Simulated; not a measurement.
# MnBiSbTe4, a composed functional: a self-consistent calculation at fixed positions

Program: an electronic-structure code (development build), plane waves with its own PAW datasets. The cell is a crystal's, with a point defect. It was generated, and needn't be a real material.

## Input

Lengths are in Å, energies in eV and positions fractional. Keys for the starting density, mixing and convergence are left out.

```yaml
crystal:
  lattice:
    - [2.139866, 3.689968, 0.105146]
    - [-2.211104, 3.731097, 0.025924]
    - [0.273033, -2.235568, 13.70774]
  atoms:
    - { symbol: Mn, position: [0.9886, 0.968522, 0.986808] }
    - { symbol: Bi, position: [0.384906, 0.369556, 0.277429] }
    - { symbol: Sb, position: [0.565918, 0.48604, 0.718281] }
    - { symbol: Te, position: [0.113644, 0.088685, 0.39416] }
    - { symbol: Te, position: [0.901384, 0.891949, 0.617775] }
    - { symbol: Te, position: [0.323476, 0.312627, 0.862444] }
    - { symbol: Te, position: [0.66092, 0.670532, 0.129254] }
kpoints:
  mp_grid: { grid: [5, 5, 2], shift: [0.0, 0.5, 0.5] }
magnetization:
  spin_polarized: false
scf:
  occupations: { method: fermi_dirac }
  lower_state_search: "off"
hamiltonian:
  pseudopotentials: { kind: paw }
  xc: { exchange: r2scan, correlation: pbe }
basis:
  ecutwfc: 500
```

## Result

- Free energy: -50785.8152 eV per cell, -7255.1165 eV per atom (its zero depends on the PAW datasets)
- Energy extrapolated to zero smearing: -50785.7019 eV per cell
- Valence electrons: 109
- k-points at the start of the run: 25
- Spin: not polarised

Electrons near each atom are the smooth valence density's integral over a sphere (radii in Å: Mn 1.40, Bi 1.40, Sb 1.40, Te 1.40). The spheres may overlap, only waves up to 11 Å⁻¹ are summed, and the values aren't ionic charges.

| Atom | Electrons |
|---|---|
| Mn 1 | 13.76 |
| Bi 2 | 12.69 |
| Sb 3 | 13.13 |
| Te 4 | 14.14 |
| Te 5 | 14.22 |
| Te 6 | 14.13 |
| Te 7 | 14.07 |

Long-wave Fourier components of the smooth valence density, as its integral over the cell times exp(-iG·r), in electrons:

| h k l | d, Å | Re | Im |
|---|---|---|---|
| 0 0 1 | 13.738 | 6.38 | 2.65 |
| 0 0 2 | 6.869 | -9.00 | 0.99 |
| 0 0 3 | 4.579 | 16.4 | 0.04 |
| 0 1 0 | 3.764 | 3.08 | -4.91 |
| 0 1 -1 | 3.731 | -6.07 | 5.25 |
| 1 0 0 | 3.720 | 1.57 | -2.60 |
| 1 1 -1 | 3.682 | 10.6 | -7.02 |
| 1 1 0 | 3.672 | 14.6 | 7.91 |
| 1 0 -1 | 3.628 | -1.01 | 1.85 |
| 1 0 1 | 3.554 | -10.3 | 2.17 |
| 0 1 1 | 3.536 | -5.20 | 1.09 |
| 0 1 -2 | 3.457 | -2.99 | 4.35 |
| 1 1 -2 | 3.450 | 6.12 | -1.62 |
| 0 0 4 | 3.434 | -15.7 | 5.77 |

This state isn't known to be the ground state.
